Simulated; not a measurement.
# K4AgSi4, PBE: a self-consistent calculation at fixed positions

Program: an electronic-structure code (development build), plane waves with its own PAW datasets. The cell is a known structure type with other elements put in, at an estimated volume. It was generated, and needn't be a real material.

## Input

Lengths are in Å, energies in eV and positions fractional. Keys for the starting density, mixing and convergence are left out.

```yaml
crystal:
  lattice:
    - [0.0, 4.226451, 0.0]
    - [5.463402, -2.113226, 0.0]
    - [-2.141753, 2.113226, -9.169961]
  atoms:
    - { symbol: K, position: [0.10824, 0.83548, 0.619] }
    - { symbol: K, position: [0.89176, 0.16452, 0.381] }
    - { symbol: K, position: [0.75394, 0.34985, 0.84197] }
    - { symbol: K, position: [0.24606, 0.65015, 0.15803] }
    - { symbol: Ag, position: [0.0, 0.0, 0.0] }
    - { symbol: Si, position: [0.384, 0.3815, 0.6135] }
    - { symbol: Si, position: [0.616, 0.6185, 0.3865] }
    - { symbol: Si, position: [0.4622, 0.7747, 0.8503] }
    - { symbol: Si, position: [0.5378, 0.2253, 0.1497] }
kpoints:
  mp_grid: { grid: [5, 4, 2], shift: [0.5, 0.0, 0.0] }
magnetization:
  spin_polarized: false
scf:
  occupations: { method: fermi_dirac }
  lower_state_search: "off"
hamiltonian:
  pseudopotentials: { kind: paw }
  xc: pbe
basis:
  ecutwfc: 420
```

## Result

- Free energy: -16280.3800 eV per cell, -1808.9311 eV per atom (its zero depends on the PAW datasets)
- Energy extrapolated to zero smearing: -16280.2663 eV per cell
- Valence electrons: 71
- k-points at the start of the run: 22
- Spin: not polarised

Electrons near each atom are the smooth valence density's integral over a sphere (radii in Å: K 1.40, Ag 1.40, Si 1.40). The spheres may overlap, only waves up to 11 Å⁻¹ are summed, and the values aren't ionic charges.

| Atom | Electrons |
|---|---|
| K 1 | 7.98 |
| K 2 | 7.98 |
| K 3 | 7.97 |
| K 4 | 7.97 |
| Ag 5 | 18.11 |
| Si 6 | 3.06 |
| Si 7 | 3.06 |
| Si 8 | 3.10 |
| Si 9 | 3.10 |

Long-wave Fourier components of the smooth valence density, as its integral over the cell times exp(-iG·r), in electrons:

| h k l | d, Å | Re | Im |
|---|---|---|---|
| 0 0 1 | 9.170 | 13.8 | 0.00 |
| 0 1 0 | 5.320 | 12.2 | 0.00 |
| 0 1 -1 | 5.137 | 10.5 | 0.00 |
| 0 0 2 | 4.585 | 10.6 | 0.00 |
| 0 1 1 | 4.205 | 8.77 | 0.00 |
| 0 1 -2 | 3.945 | 4.17 | 0.00 |
| 1 -1 1 | 3.909 | 18.1 | 0.00 |
| 1 0 0 | 3.909 | 18.1 | 0.00 |
| 1 0 1 | 3.776 | 5.07 | 0.00 |
| 1 -1 0 | 3.776 | 5.07 | 0.00 |
| 1 -1 2 | 3.438 | 10.2 | 0.00 |
| 1 0 -1 | 3.438 | 10.2 | 0.00 |
| 1 0 2 | 3.185 | -3.42 | 0.00 |
| 1 -1 -1 | 3.185 | -3.42 | 0.00 |

This state isn't known to be the ground state.
